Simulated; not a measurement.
# S8Cu4Cd2Ge2, a composed functional +U: a self-consistent calculation at fixed positions

Program: an electronic-structure code (development build), plane waves with its own PAW datasets. The cell is strained, with displaced atoms. It was generated, and needn't be a real material.

## Input

Lengths are in Å, energies in eV and positions fractional. Keys for the starting density, mixing and convergence are left out.

```yaml
crystal:
  lattice:
    - [7.52814, -0.090316, -0.140938]
    - [-0.076966, 6.604403, 0.131159]
    - [-0.115415, 0.126036, 6.457436]
  atoms:
    - { symbol: S, position: [0.208449, 0.34989, 0.36827] }
    - { symbol: S, position: [0.268493, 0.676689, 0.840182] }
    - { symbol: S, position: [0.76524, 0.345732, 0.370007] }
    - { symbol: S, position: [0.71145, 0.666632, 0.869973] }
    - { symbol: S, position: [0.985182, 0.212999, 0.837224] }
    - { symbol: S, position: [0.513463, 0.814057, 0.373327] }
    - { symbol: Cu, position: [0.271113, 0.309997, 0.984965] }
    - { symbol: Cu, position: [0.256997, 0.652526, 0.500851] }
    - { symbol: Cu, position: [0.734313, 0.335726, 0.984205] }
    - { symbol: Cu, position: [0.745761, 0.666631, 0.527793] }
    - { symbol: S, position: [0.991017, 0.844653, 0.403064] }
    - { symbol: S, position: [0.475384, 0.171568, 0.866483] }
    - { symbol: Cd, position: [0.014058, 0.865646, 0.013044] }
    - { symbol: Cd, position: [0.504582, 0.141255, 0.486632] }
    - { symbol: Ge, position: [0.975442, 0.182017, 0.478265] }
    - { symbol: Ge, position: [0.486987, 0.835278, 0.998418] }
kpoints:
  mp_grid: { grid: [3, 3, 3], shift: [0.0, 0.5, 0.0] }
magnetization:
  spin_polarized: false
scf:
  occupations: { method: gaussian, width: 0.1155 }
  lower_state_search: "off"
hamiltonian:
  pseudopotentials: { kind: paw }
  xc: { exchange: slater, correlation: pbe }
  hubbard:
    projectors: all-electron-ortho-atomic
    sites: [{ species: Cu, l: d, u_eff: 4.34 }]
basis:
  ecutwfc: 420
```

## Result

- Free energy: -57407.8693 eV per cell, -3587.9918 eV per atom (its zero depends on the PAW datasets)
- Energy extrapolated to zero smearing: -57407.8693 eV per cell
- Valence electrons: 192
- k-points at the start of the run: 14
- Spin: not polarised

Electrons near each atom are the smooth valence density's integral over a sphere (radii in Å: S 1.32, Cu 1.40, Cd 1.40, Ge 1.40). The spheres may overlap, only waves up to 11 Å⁻¹ are summed, and the values aren't ionic charges.

| Atom | Electrons |
|---|---|
| S 1 | 5.37 |
| S 2 | 5.39 |
| S 3 | 5.53 |
| S 4 | 5.37 |
| S 5 | 5.30 |
| S 6 | 5.42 |
| Cu 7 | 18.81 |
| Cu 8 | 18.84 |
| Cu 9 | 18.68 |
| Cu 10 | 18.87 |
| S 11 | 5.29 |
| S 12 | 5.57 |
| Cd 13 | 18.69 |
| Cd 14 | 18.89 |
| Ge 15 | 13.54 |
| Ge 16 | 13.19 |

Eigenvalues of the Hubbard occupation matrices (for one spin):

- Cu 7 3d: 0.97 0.98 0.98 0.99 0.99
- Cu 8 3d: 0.97 0.98 0.98 0.99 0.99
- Cu 9 3d: 0.98 0.98 0.99 0.99 0.99
- Cu 10 3d: 0.97 0.98 0.98 0.99 0.99

Long-wave Fourier components of the smooth valence density, as the integral over the cell of the density times exp(-iG·r), in electrons:

| h k l | d, Å | Re | Im |
|---|---|---|---|
| 1 0 0 | 7.523 | -5.54 | 0.36 |
| 0 1 0 | 6.599 | -1.96 | -2.90 |
| 0 0 1 | 6.450 | -2.08 | 4.22 |
| 1 -1 0 | 5.018 | -0.38 | -5.82 |
| 1 0 -1 | 4.986 | 6.00 | -1.25 |
| 1 1 0 | 4.906 | 2.86 | 2.31 |
| 1 0 1 | 4.812 | 2.82 | -7.89 |
| 0 1 1 | 4.705 | 3.37 | -18.6 |
| 0 1 -1 | 4.526 | 5.55 | -8.48 |
| 1 -1 -1 | 4.067 | 10.3 | -13.0 |
| 1 1 1 | 3.915 | 12.2 | -4.45 |
| 1 1 -1 | 3.895 | 7.17 | -0.12 |
| 1 -1 1 | 3.862 | 12.7 | -8.96 |
| 2 0 0 | 3.761 | -11.1 | 2.65 |

This state isn't known to be the ground state.
